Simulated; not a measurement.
# YbP, PBE: a self-consistent calculation at fixed positions

Program: an electronic-structure code (development build), plane waves with its own PAW datasets. The cell is a known structure type with other elements put in, then strained and with its atoms displaced. It was generated, and needn't be a real material.

## Input

Lengths are in Å, energies in eV and positions fractional. Keys for the starting density, mixing and convergence are left out.

```yaml
crystal:
  lattice:
    - [-0.070055, 2.718241, 2.71837]
    - [2.778457, -0.101362, 2.749677]
    - [2.699326, 2.670417, -0.022231]
  atoms:
    - { symbol: Yb, position: [0.074125, 0.061003, 0.953906] }
    - { symbol: P, position: [0.490109, 0.518777, 0.56003] }
kpoints:
  mp_grid: { grid: [6, 6, 6], shift: [0.5, 0.5, 0.0] }
magnetization:
  spin_polarized: false
scf:
  occupations: { method: fermi_dirac }
  lower_state_search: "off"
hamiltonian:
  pseudopotentials: { kind: paw }
  xc: pbe
basis:
  ecutwfc: 420
```

## Result

- Free energy: -14552.5533 eV per cell, -7276.2766 eV per atom (its zero depends on the PAW datasets)
- Energy extrapolated to zero smearing: -14552.4853 eV per cell
- Valence electrons: 29
- k-points at the start of the run: 108
- Spin: not polarised

Electrons near each atom are the smooth valence density's integral over a sphere (radii in Å: Yb 1.40, P 1.39). The spheres may overlap, only waves up to 11 Å⁻¹ are summed, and the values aren't ionic charges.

| Atom | Electrons |
|---|---|
| Yb 1 | 22.21 |
| P 2 | 4.72 |

Long-wave Fourier components of the smooth valence density, as its integral over the cell times exp(-iG·r), in electrons:

| h k l | d, Å | Re | Im |
|---|---|---|---|
| 0 1 0 | 3.262 | 13.8 | -6.19 |
| 1 0 0 | 3.212 | 13.1 | -7.82 |
| 0 0 1 | 3.140 | 14.2 | 5.61 |
| 1 1 1 | 3.106 | 12.4 | -8.05 |
| 0 1 1 | 2.771 | 16.9 | -2.20 |
| 1 1 0 | 2.745 | 11.7 | -11.6 |
| 1 0 1 | 2.742 | 16.6 | -3.17 |
| 1 -1 0 | 2.004 | 12.1 | -0.92 |
| 0 1 -1 | 1.959 | 9.26 | -7.12 |
| 1 2 1 | 1.952 | 6.96 | -9.41 |
| 1 0 -1 | 1.948 | 8.56 | -7.75 |
| 2 1 1 | 1.921 | 6.05 | -9.71 |
| 1 1 2 | 1.898 | 10.9 | -3.11 |
| 0 2 1 | 1.697 | 8.67 | -4.52 |

This state isn't known to be the ground state.
